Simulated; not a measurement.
# Fe4Cr4P4, PBE: a self-consistent calculation at fixed positions

Program: an electronic-structure code (development build), plane waves with its own PAW datasets. The cell is strained, with displaced atoms. It was generated, and needn't be a real material.

## Input

Lengths are in Å, energies in eV and positions fractional. Keys for the starting density, mixing and convergence are left out.

```yaml
crystal:
  lattice:
    - [5.645234, -0.004504, 0.156659]
    - [-0.002756, 3.604316, 0.093235]
    - [0.178816, 0.17393, 6.591556]
  atoms:
    - { symbol: Fe, position: [0.143971, 0.256667, 0.559177] }
    - { symbol: Fe, position: [0.348473, 0.678136, 0.078971] }
    - { symbol: Fe, position: [0.641079, 0.23929, 0.948922] }
    - { symbol: Fe, position: [0.84209, 0.759645, 0.445182] }
    - { symbol: Cr, position: [0.000943, 0.20501, 0.220416] }
    - { symbol: Cr, position: [0.445046, 0.760122, 0.672778] }
    - { symbol: Cr, position: [0.548069, 0.27581, 0.31741] }
    - { symbol: Cr, position: [0.963392, 0.739943, 0.809204] }
    - { symbol: P, position: [0.730437, 0.264725, 0.657192] }
    - { symbol: P, position: [0.727367, 0.766775, 0.114185] }
    - { symbol: P, position: [0.26408, 0.233275, 0.877075] }
    - { symbol: P, position: [0.23329, 0.776937, 0.380801] }
kpoints:
  mp_grid: { grid: [3, 5, 3], shift: [0.5, 0.0, 0.0] }
magnetization:
  spin_polarized: false
scf:
  occupations: { method: fermi_dirac, width: 0.0124 }
  lower_state_search: "off"
hamiltonian:
  pseudopotentials: { kind: paw }
  xc: pbe
basis:
  ecutwfc: 420
```

## Result

- Free energy: -34459.6848 eV per cell, -2871.6404 eV per atom (its zero depends on the PAW datasets)
- Energy extrapolated to zero smearing: -34459.6802 eV per cell
- Valence electrons: 140
- k-points at the start of the run: 23
- Spin: not polarised

Electrons near each atom are the smooth valence density's integral over a sphere (radii in Å: Fe 1.40, Cr 1.40, P 1.39). The spheres may overlap, only waves up to 11 Å⁻¹ are summed, and the values aren't ionic charges.

| Atom | Electrons |
|---|---|
| Fe 1 | 16.71 |
| Fe 2 | 16.70 |
| Fe 3 | 17.14 |
| Fe 4 | 16.65 |
| Cr 5 | 13.87 |
| Cr 6 | 13.89 |
| Cr 7 | 13.84 |
| Cr 8 | 13.74 |
| P 9 | 5.71 |
| P 10 | 5.73 |
| P 11 | 5.37 |
| P 12 | 5.74 |

Long-wave Fourier components of the smooth valence density, as its integral over the cell times exp(-iG·r), in electrons:

| h k l | d, Å | Re | Im |
|---|---|---|---|
| 0 0 1 | 6.577 | -4.10 | -2.21 |
| 1 0 0 | 5.639 | -0.67 | 2.37 |
| 1 0 1 | 4.402 | -12.1 | 2.28 |
| 1 0 -1 | 4.169 | -17.1 | 0.82 |
| 0 1 0 | 3.601 | -2.48 | -0.74 |
| 0 0 2 | 3.289 | 5.34 | -0.81 |
| 0 1 1 | 3.230 | -16.1 | -0.38 |
| 0 1 -1 | 3.091 | 9.54 | -1.67 |
| 1 -1 0 | 3.040 | 3.05 | 3.54 |
| 1 1 0 | 3.030 | 8.01 | 5.32 |
| 1 0 2 | 2.911 | -28.5 | 4.82 |
| 1 1 1 | 2.832 | 26.1 | -1.43 |
| 2 0 0 | 2.819 | 12.5 | 2.65 |
| 1 0 -2 | 2.775 | 20.8 | -3.41 |

This state isn't known to be the ground state.
